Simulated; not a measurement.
# TbAu2Si2, a composed functional: a self-consistent calculation at fixed positions

Program: an electronic-structure code (development build), plane waves with its own PAW datasets. The cell is a known structure type with other elements put in, at an estimated volume. It was generated, and needn't be a real material.

## Input

Lengths are in Å, energies in eV and positions fractional. Keys for the starting density, mixing and convergence are left out.

```yaml
crystal:
  lattice:
    - [0.0, 4.312171, 0.0]
    - [4.312171, 0.0, 0.0]
    - [2.156085, 2.156085, -5.170851]
  atoms:
    - { symbol: Tb, position: [0.0, 0.0, 0.0] }
    - { symbol: Au, position: [0.75, 0.25, 0.5] }
    - { symbol: Au, position: [0.25, 0.75, 0.5] }
    - { symbol: Si, position: [0.3312, 0.3312, 0.3376] }
    - { symbol: Si, position: [0.6688, 0.6688, 0.6624] }
kpoints:
  mp_grid: { grid: [5, 5, 4], shift: [0.5, 0.5, 0.0] }
magnetization:
  spin_polarized: false
scf:
  occupations: { method: fermi_dirac }
  lower_state_search: "off"
hamiltonian:
  pseudopotentials: { kind: paw }
  xc: { exchange: { rpw86: 0.2, pbe: 0.8 }, correlation: vwn5 }
basis:
  ecutwfc: 420
```

## Result

- Free energy: -37849.3910 eV per cell, -7569.8782 eV per atom (its zero depends on the PAW datasets)
- Energy extrapolated to zero smearing: -37849.1019 eV per cell
- Valence electrons: 65
- k-points at the start of the run: 33
- Spin: not polarised

Electrons near each atom are the smooth valence density's integral over a sphere (radii in Å: Tb 1.40, Au 1.40, Si 1.40). The spheres may overlap, only waves up to 11 Å⁻¹ are summed, and the values aren't ionic charges.

| Atom | Electrons |
|---|---|
| Tb 1 | 16.84 |
| Au 2 | 18.47 |
| Au 3 | 18.47 |
| Si 4 | 4.10 |
| Si 5 | 4.10 |

Long-wave Fourier components of the smooth valence density, as its integral over the cell times exp(-iG·r), in electrons:

| h k l | d, Å | Re | Im |
|---|---|---|---|
| 0 0 1 | 5.171 | -19.0 | 0.00 |
| 0 1 0 | 3.980 | 12.0 | 0.00 |
| 0 1 1 | 3.980 | 12.0 | 0.00 |
| 1 0 0 | 3.980 | 12.0 | 0.00 |
| 1 0 1 | 3.980 | 12.0 | 0.00 |
| 1 -1 0 | 3.049 | -9.63 | 0.00 |
| 1 1 1 | 3.049 | -9.63 | 0.00 |
| 0 1 2 | 2.693 | 12.2 | 0.00 |
| 0 1 -1 | 2.693 | 12.2 | 0.00 |
| 1 0 2 | 2.693 | 12.2 | 0.00 |
| 1 0 -1 | 2.693 | 12.2 | 0.00 |
| 1 1 2 | 2.627 | 30.3 | 0.00 |
| 1 -1 1 | 2.627 | 30.3 | 0.00 |
| 1 -1 -1 | 2.627 | 30.3 | 0.00 |

A later search on this cell and these settings reached a state 19 meV per atom lower, so the state above isn't the ground state.
